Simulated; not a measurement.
# Nb6Ga4, r2SCAN: a self-consistent calculation at fixed positions

Program: an electronic-structure code (development build), plane waves with its own PAW datasets. The cell matches entry 1523839 of the Crystallography Open Database, at 1.044 times its volume per atom.

## Input

Lengths are in Å, energies in eV and positions fractional. Keys for the starting density, mixing and convergence are left out.

```yaml
crystal:
  lattice:
    - [7.02326934, 0.0, 0.0]
    - [0.0, 7.02326934, 0.0]
    - [0.0, 0.0, 3.55120524]
  atoms:
    - { symbol: Nb, position: [0.18, 0.68, 0.5] }
    - { symbol: Nb, position: [0.32, 0.18, 0.5] }
    - { symbol: Nb, position: [0.82, 0.32, 0.5] }
    - { symbol: Nb, position: [0.68, 0.82, 0.5] }
    - { symbol: Ga, position: [0.38, 0.88, 0.0] }
    - { symbol: Ga, position: [0.12, 0.38, 0.0] }
    - { symbol: Ga, position: [0.62, 0.12, 0.0] }
    - { symbol: Ga, position: [0.88, 0.62, 0.0] }
    - { symbol: Nb, position: [0.0, 0.0, 0.0] }
    - { symbol: Nb, position: [0.5, 0.5, 0.0] }
kpoints:
  mp_grid: { grid: [3, 3, 5], shift: [0.0, 0.0, 0.5] }
magnetization:
  spin_polarized: false
scf:
  occupations: { method: fermi_dirac, width: 0.0201 }
  lower_state_search: "off"
hamiltonian:
  pseudopotentials: { kind: paw }
  xc: r2scan
basis:
  ecutwfc: 500
```

## Result

- Free energy: -42547.0483 eV per cell, -4254.7048 eV per atom (its zero depends on the PAW datasets)
- Energy extrapolated to zero smearing: -42547.0449 eV per cell
- Valence electrons: 130
- k-points at the start of the run: 9
- Spin: not polarised

Electrons near each atom are the smooth valence density's integral over a sphere (radii in Å: Nb 1.40, Ga 1.40). The spheres may overlap, only waves up to 11 Å⁻¹ are summed, and the values aren't ionic charges.

| Atom | Electrons |
|---|---|
| Nb 1 | 11.18 |
| Nb 2 | 11.18 |
| Nb 3 | 11.18 |
| Nb 4 | 11.18 |
| Ga 5 | 12.59 |
| Ga 6 | 12.59 |
| Ga 7 | 12.59 |
| Ga 8 | 12.59 |
| Nb 9 | 11.11 |
| Nb 10 | 11.11 |

Long-wave Fourier components of the smooth valence density, as its integral over the cell times exp(-iG·r), in electrons:

| h k l | d, Å | Re | Im |
|---|---|---|---|
| 1 1 0 | 4.966 | -10.9 | 0.00 |
| 1 -1 0 | 4.966 | -10.9 | 0.00 |
| 0 0 1 | 3.551 | 23.7 | 0.00 |
| 0 2 0 | 3.512 | -1.88 | 0.00 |
| 2 0 0 | 3.512 | -1.88 | 0.00 |
| 1 2 0 | 3.141 | 5.81 | 0.00 |
| 1 -2 0 | 3.141 | -5.81 | 0.00 |
| 2 1 0 | 3.141 | -5.81 | 0.00 |
| 2 -1 0 | 3.141 | 5.81 | 0.00 |
| 1 1 1 | 2.889 | -1.50 | 0.00 |
| 1 1 -1 | 2.889 | -1.50 | 0.00 |
| 1 -1 1 | 2.889 | -1.50 | 0.00 |
| 1 -1 -1 | 2.889 | -1.50 | 0.00 |
| 0 2 1 | 2.497 | 26.0 | 0.00 |

This state isn't known to be the ground state.
